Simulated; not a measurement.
# HoTe, LDA: a self-consistent calculation at fixed positions

Program: an electronic-structure code (development build), plane waves with its own PAW datasets. The cell is a known structure type with other elements put in, then strained and with its atoms displaced. It was generated, and needn't be a real material.

## Input

Lengths are in Å, energies in eV and positions fractional. Keys for the starting density, mixing and convergence are left out.

```yaml
crystal:
  lattice:
    - [0.037666, 3.314434, 3.272327]
    - [3.260704, -0.010357, 3.32035]
    - [3.195847, 3.2976, 0.0545]
  atoms:
    - { symbol: Ho, position: [0.026607, 0.999528, 0.986743] }
    - { symbol: Te, position: [0.510382, 0.509036, 0.483347] }
kpoints:
  mp_grid: { grid: [5, 5, 5], shift: [0.0, 0.5, 0.0] }
magnetization:
  spin_polarized: false
scf:
  occupations: { method: cold, width: 0.0118 }
  lower_state_search: "off"
hamiltonian:
  pseudopotentials: { kind: paw }
  xc: lda
basis:
  ecutwfc: 420
```

## Result

- Free energy: -17927.3424 eV per cell, -8963.6712 eV per atom (its zero depends on the PAW datasets)
- Energy extrapolated to zero smearing: -17927.3426 eV per cell
- Valence electrons: 37
- k-points at the start of the run: 63
- Spin: not polarised

Electrons near each atom are the smooth valence density's integral over a sphere (radii in Å: Ho 1.40, Te 1.40). The spheres may overlap, only waves up to 11 Å⁻¹ are summed, and the values aren't ionic charges.

| Atom | Electrons |
|---|---|
| Ho 1 | 18.89 |
| Te 2 | 14.20 |

Long-wave Fourier components of the smooth valence density, as its integral over the cell times exp(-iG·r), in electrons:

| h k l | d, Å | Re | Im |
|---|---|---|---|
| 0 1 0 | 3.815 | 4.30 | 0.69 |
| 1 1 1 | 3.799 | 4.23 | -1.07 |
| 1 0 0 | 3.739 | 4.09 | -1.85 |
| 0 0 1 | 3.714 | 4.30 | 0.12 |
| 1 0 1 | 3.311 | 24.7 | -0.81 |
| 1 1 0 | 3.268 | 24.2 | -3.58 |
| 0 1 1 | 3.208 | 24.1 | 1.70 |
| 2 1 1 | 2.328 | 18.0 | -3.35 |
| 1 2 1 | 2.326 | 18.3 | -1.40 |
| 0 1 -1 | 2.323 | 18.2 | -2.05 |
| 1 -1 0 | 2.314 | 18.1 | -1.94 |
| 1 1 2 | 2.294 | 18.1 | 0.64 |
| 1 0 -1 | 2.254 | 17.3 | -3.86 |
| 1 -1 1 | 1.998 | 3.60 | -1.39 |

This state isn't known to be the ground state.
